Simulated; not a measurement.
# Sc3IrC4, PBE: a self-consistent calculation at fixed positions

Program: an electronic-structure code (development build), plane waves with its own PAW datasets. The cell is a known structure type with other elements put in, then strained and with its atoms displaced. It was generated, and needn't be a real material.

## Input

Lengths are in Å, energies in eV and positions fractional. Keys for the starting density, mixing and convergence are left out.

```yaml
crystal:
  lattice:
    - [0.172761, 4.369914, -0.122826]
    - [3.466925, 0.133742, -0.035729]
    - [1.883116, 2.420215, -5.816776]
  atoms:
    - { symbol: Sc, position: [0.969405, 0.531644, 0.000111] }
    - { symbol: Sc, position: [0.682492, 0.753519, 0.631534] }
    - { symbol: Sc, position: [0.296872, 0.307834, 0.383999] }
    - { symbol: Ir, position: [0.46067, 0.005339, 0.016061] }
    - { symbol: C, position: [0.019808, 0.870328, 0.225046] }
    - { symbol: C, position: [0.700376, 0.887761, 0.224589] }
    - { symbol: C, position: [0.939276, 0.110421, 0.760446] }
    - { symbol: C, position: [0.2564, 0.105815, 0.787024] }
kpoints:
  mp_grid: { grid: [5, 6, 3], shift: [0.5, 0.0, 0.5] }
magnetization:
  spin_polarized: false
scf:
  occupations: { method: fermi_dirac }
  lower_state_search: "off"
hamiltonian:
  pseudopotentials: { kind: paw }
  xc: pbe
basis:
  ecutwfc: 420
```

## Result

- Free energy: -19347.6138 eV per cell, -2418.4517 eV per atom (its zero depends on the PAW datasets)
- Energy extrapolated to zero smearing: -19347.5600 eV per cell
- Valence electrons: 66
- k-points at the start of the run: 46
- Spin: not polarised

Electrons near each atom are the smooth valence density's integral over a sphere (radii in Å: Sc 1.40, Ir 1.40, C 1.06). The spheres may overlap, only waves up to 11 Å⁻¹ are summed, and the values aren't ionic charges.

| Atom | Electrons |
|---|---|
| Sc 1 | 10.50 |
| Sc 2 | 9.97 |
| Sc 3 | 9.97 |
| Ir 4 | 17.13 |
| C 5 | 4.51 |
| C 6 | 4.43 |
| C 7 | 4.27 |
| C 8 | 4.32 |

Long-wave Fourier components of the smooth valence density, as its integral over the cell times exp(-iG·r), in electrons:

| h k l | d, Å | Re | Im |
|---|---|---|---|
| 0 0 1 | 5.730 | 12.7 | -0.80 |
| 1 0 1 | 4.149 | -6.44 | 0.01 |
| 1 0 0 | 3.997 | -5.20 | -1.31 |
| 0 1 1 | 3.328 | 4.25 | 2.25 |
| 0 1 0 | 3.295 | 9.53 | 1.82 |
| 1 0 2 | 2.955 | 6.12 | -0.50 |
| 0 0 2 | 2.865 | 7.12 | -2.11 |
| 1 1 1 | 2.816 | 0.93 | -2.18 |
| 1 0 -1 | 2.795 | 5.25 | -1.42 |
| 1 -1 0 | 2.612 | 1.43 | -1.34 |
| 0 1 2 | 2.587 | 8.83 | -4.27 |
| 1 1 2 | 2.580 | -18.7 | 0.67 |
| 0 1 -1 | 2.541 | 7.29 | 0.21 |
| 1 1 0 | 2.478 | -21.9 | -0.28 |

This state isn't known to be the ground state.
